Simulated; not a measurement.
# Rh3Ca3Pb3, PBE0: a self-consistent calculation at fixed positions

Program: an electronic-structure code (development build), plane waves with its own PAW datasets. The cell is a known structure type with other elements put in, then strained and with its atoms displaced. It was generated, and needn't be a real material.

## Input

Lengths are in Å, energies in eV and positions fractional. Keys for the starting density, mixing and convergence are left out.

```yaml
crystal:
  lattice:
    - [7.373735, -0.193701, -0.012379]
    - [-3.854618, 6.797133, -0.045815]
    - [-0.006127, -0.029723, 3.869008]
  atoms:
    - { symbol: Rh, position: [0.38012, 0.692312, 0.035801] }
    - { symbol: Rh, position: [0.653006, 0.31536, 0.965611] }
    - { symbol: Ca, position: [0.626802, 0.010166, 0.494428] }
    - { symbol: Ca, position: [0.415354, 0.378377, 0.454171] }
    - { symbol: Ca, position: [0.984871, 0.59912, 0.451395] }
    - { symbol: Pb, position: [0.265835, 0.013149, 0.913666] }
    - { symbol: Pb, position: [0.725914, 0.756448, 0.067606] }
    - { symbol: Pb, position: [0.952937, 0.240621, 0.082049] }
    - { symbol: Rh, position: [0.973081, 0.031259, 0.526537] }
kpoints:
  mp_grid: { grid: [2, 2, 3], shift: [0, 0, 0] }
magnetization:
  spin_polarized: false
scf:
  occupations: { method: cold, width: 0.0148 }
hamiltonian:
  pseudopotentials: { kind: paw }
  xc: pbe0
basis:
  ecutwfc: 420
```

## Result

The hybrid ran on the mesh above. Its free energy and density were then corrected to a 3×3×5 mesh, by adding the change that a PBE run showed between the two meshes.

- Free energy: -60387.9520 eV per cell, -6709.7724 eV per atom (its zero depends on the PAW datasets)
- Valence electrons: 123
- k-points at the start of the run: 8
- Spin: not polarised

Electrons near each atom are the smooth valence density's integral over a sphere (radii in Å: Rh 1.40, Ca 1.40, Pb 1.40). The spheres may overlap, only waves up to 11 Å⁻¹ are summed, and the values aren't ionic charges.

| Atom | Electrons |
|---|---|
| Rh 1 | 16.43 |
| Rh 2 | 16.47 |
| Ca 3 | 8.87 |
| Ca 4 | 8.57 |
| Ca 5 | 8.47 |
| Pb 6 | 12.19 |
| Pb 7 | 12.41 |
| Pb 8 | 12.40 |
| Rh 9 | 16.67 |

Long-wave Fourier components of the smooth valence density, as its integral over the cell times exp(-iG·r), in electrons:

| h k l | d, Å | Re | Im |
|---|---|---|---|
| 0 1 0 | 6.693 | 12.2 | -5.20 |
| 1 -1 0 | 6.598 | 4.73 | 6.79 |
| 1 0 0 | 6.318 | -1.31 | 10.6 |
| 1 -2 0 | 3.906 | 22.7 | 1.74 |
| 0 0 1 | 3.869 | 17.4 | -5.83 |
| 1 1 0 | 3.732 | 20.6 | -7.28 |
| 2 -1 0 | 3.683 | 7.66 | 5.93 |
| 0 1 -1 | 3.372 | -14.2 | -5.01 |
| 0 2 0 | 3.346 | -6.20 | -5.79 |
| 1 -1 1 | 3.344 | -1.02 | -2.13 |
| 1 -1 -1 | 3.331 | -23.7 | 0.09 |
| 0 1 1 | 3.327 | -4.71 | 11.5 |
| 1 0 -1 | 3.315 | -21.8 | 1.75 |
| 2 -2 0 | 3.299 | -6.05 | 6.80 |

This state isn't known to be the ground state.
